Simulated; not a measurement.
# Ti4Sn2, PBE: a self-consistent calculation at fixed positions

Program: an electronic-structure code (development build), plane waves with its own PAW datasets. The cell matches entry 1527932 of the Crystallography Open Database, at 1.017 times its volume per atom.

## Input

Lengths are in Å, energies in eV and positions fractional. Keys for the starting density, mixing and convergence are left out.

```yaml
crystal:
  lattice:
    - [4.67896, 0.0, 0.0]
    - [-2.33948, 4.052102, 0.0]
    - [0.0, 0.0, 5.731801]
  atoms:
    - { symbol: Ti, position: [0.3333, 0.6667, 0.75] }
    - { symbol: Ti, position: [0.6666, 0.3333, 0.25] }
    - { symbol: Sn, position: [0.3333, 0.6667, 0.25] }
    - { symbol: Sn, position: [0.6666, 0.3333, 0.75] }
    - { symbol: Ti, position: [0.0, 0.0, 0.0] }
    - { symbol: Ti, position: [0.0, 0.0, 0.5] }
kpoints:
  mp_grid: { grid: [5, 5, 3], shift: [0.0, 0.0, 0.0] }
magnetization:
  spin_polarized: false
scf:
  occupations: { method: fermi_dirac }
  lower_state_search: "off"
hamiltonian:
  pseudopotentials: { kind: paw }
  xc: pbe
basis:
  ecutwfc: 420
```

## Result

- Free energy: -22049.0656 eV per cell, -3674.8443 eV per atom (its zero depends on the PAW datasets)
- Energy extrapolated to zero smearing: -22048.9817 eV per cell
- Valence electrons: 76
- k-points at the start of the run: 18
- Spin: not polarised

Electrons near each atom are the smooth valence density's integral over a sphere (radii in Å: Ti 1.40, Sn 1.40). The spheres may overlap, only waves up to 11 Å⁻¹ are summed, and the values aren't ionic charges.

| Atom | Electrons |
|---|---|
| Ti 1 | 10.99 |
| Ti 2 | 10.99 |
| Sn 3 | 12.57 |
| Sn 4 | 12.57 |
| Ti 5 | 10.86 |
| Ti 6 | 10.86 |

Long-wave Fourier components of the smooth valence density, as its integral over the cell times exp(-iG·r), in electrons:

| h k l | d, Å | Re | Im |
|---|---|---|---|
| 0 1 0 | 4.052 | -1.18 | 0.00 |
| 1 0 0 | 4.052 | -1.19 | -0.01 |
| 1 -1 0 | 4.052 | -1.19 | -0.01 |
| 0 1 1 | 3.309 | 1.71 | 0.00 |
| 0 1 -1 | 3.309 | -1.71 | 0.00 |
| 1 0 1 | 3.309 | -1.71 | 0.00 |
| 1 0 -1 | 3.309 | 1.71 | 0.00 |
| 1 -1 1 | 3.309 | 1.71 | 0.00 |
| 1 -1 -1 | 3.309 | -1.71 | 0.00 |
| 0 0 2 | 2.866 | -16.0 | 0.00 |
| 0 1 2 | 2.340 | 23.6 | 0.00 |
| 0 1 -2 | 2.340 | 23.6 | 0.00 |
| 1 0 2 | 2.340 | 23.6 | 0.00 |
| 1 0 -2 | 2.340 | 23.6 | 0.00 |

This state isn't known to be the ground state.
